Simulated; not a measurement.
# SrAu5, PBE: a self-consistent calculation at fixed positions

Program: an electronic-structure code (development build), plane waves with its own PAW datasets. The cell matches entry 1510572 of the Crystallography Open Database, at 0.974 times its volume per atom.

## Input

Lengths are in Å, energies in eV and positions fractional. Keys for the starting density, mixing and convergence are left out.

```yaml
crystal:
  lattice:
    - [2.789202, 4.831036, 0.0]
    - [-2.789202, 4.831036, 0.0]
    - [0.0, 0.0, 4.576136]
  atoms:
    - { symbol: Sr, position: [0.0, 0.0, 0.0] }
    - { symbol: Au, position: [0.3333, 0.3334, 0.0] }
    - { symbol: Au, position: [0.6666, 0.6667, 0.0] }
    - { symbol: Au, position: [0.5, 0.5, 0.5] }
    - { symbol: Au, position: [0.5, 0.0, 0.5] }
    - { symbol: Au, position: [0.0, 0.5, 0.5] }
kpoints:
  mp_grid: { grid: [4, 4, 4], shift: [0.0, 0.0, 0.5] }
magnetization:
  spin_polarized: false
scf:
  occupations: { method: fermi_dirac, width: 0.0353 }
  lower_state_search: "off"
hamiltonian:
  pseudopotentials: { kind: paw }
  xc: pbe
basis:
  ecutwfc: 420
```

## Result

- Free energy: -69293.2979 eV per cell, -11548.8830 eV per atom (its zero depends on the PAW datasets)
- Energy extrapolated to zero smearing: -69293.2926 eV per cell
- Valence electrons: 105
- k-points at the start of the run: 14
- Spin: not polarised

Electrons near each atom are the smooth valence density's integral over a sphere (radii in Å: Sr 1.40, Au 1.40). The spheres may overlap, only waves up to 11 Å⁻¹ are summed, and the values aren't ionic charges.

| Atom | Electrons |
|---|---|
| Sr 1 | 8.01 |
| Au 2 | 17.92 |
| Au 3 | 17.92 |
| Au 4 | 17.93 |
| Au 5 | 17.93 |
| Au 6 | 17.93 |

Long-wave Fourier components of the smooth valence density, as its integral over the cell times exp(-iG·r), in electrons:

| h k l | d, Å | Re | Im |
|---|---|---|---|
| 1 0 0 | 4.831 | -24.2 | 0.00 |
| 0 1 0 | 4.831 | -24.2 | 0.00 |
| 1 1 0 | 4.831 | -24.2 | 0.00 |
| 0 0 1 | 4.576 | -8.42 | 0.00 |
| 1 0 1 | 3.322 | 5.14 | 0.00 |
| 1 0 -1 | 3.322 | 5.14 | 0.00 |
| 0 1 1 | 3.322 | 5.14 | 0.00 |
| 0 1 -1 | 3.322 | 5.14 | 0.00 |
| 1 1 1 | 3.322 | 5.14 | 0.00 |
| 1 1 -1 | 3.322 | 5.14 | 0.00 |
| 1 -1 0 | 2.789 | 15.0 | 0.01 |
| 1 2 0 | 2.789 | 15.0 | -0.01 |
| 2 1 0 | 2.789 | 15.0 | 0.01 |
| 2 0 0 | 2.416 | 21.9 | -0.01 |

This state isn't known to be the ground state.
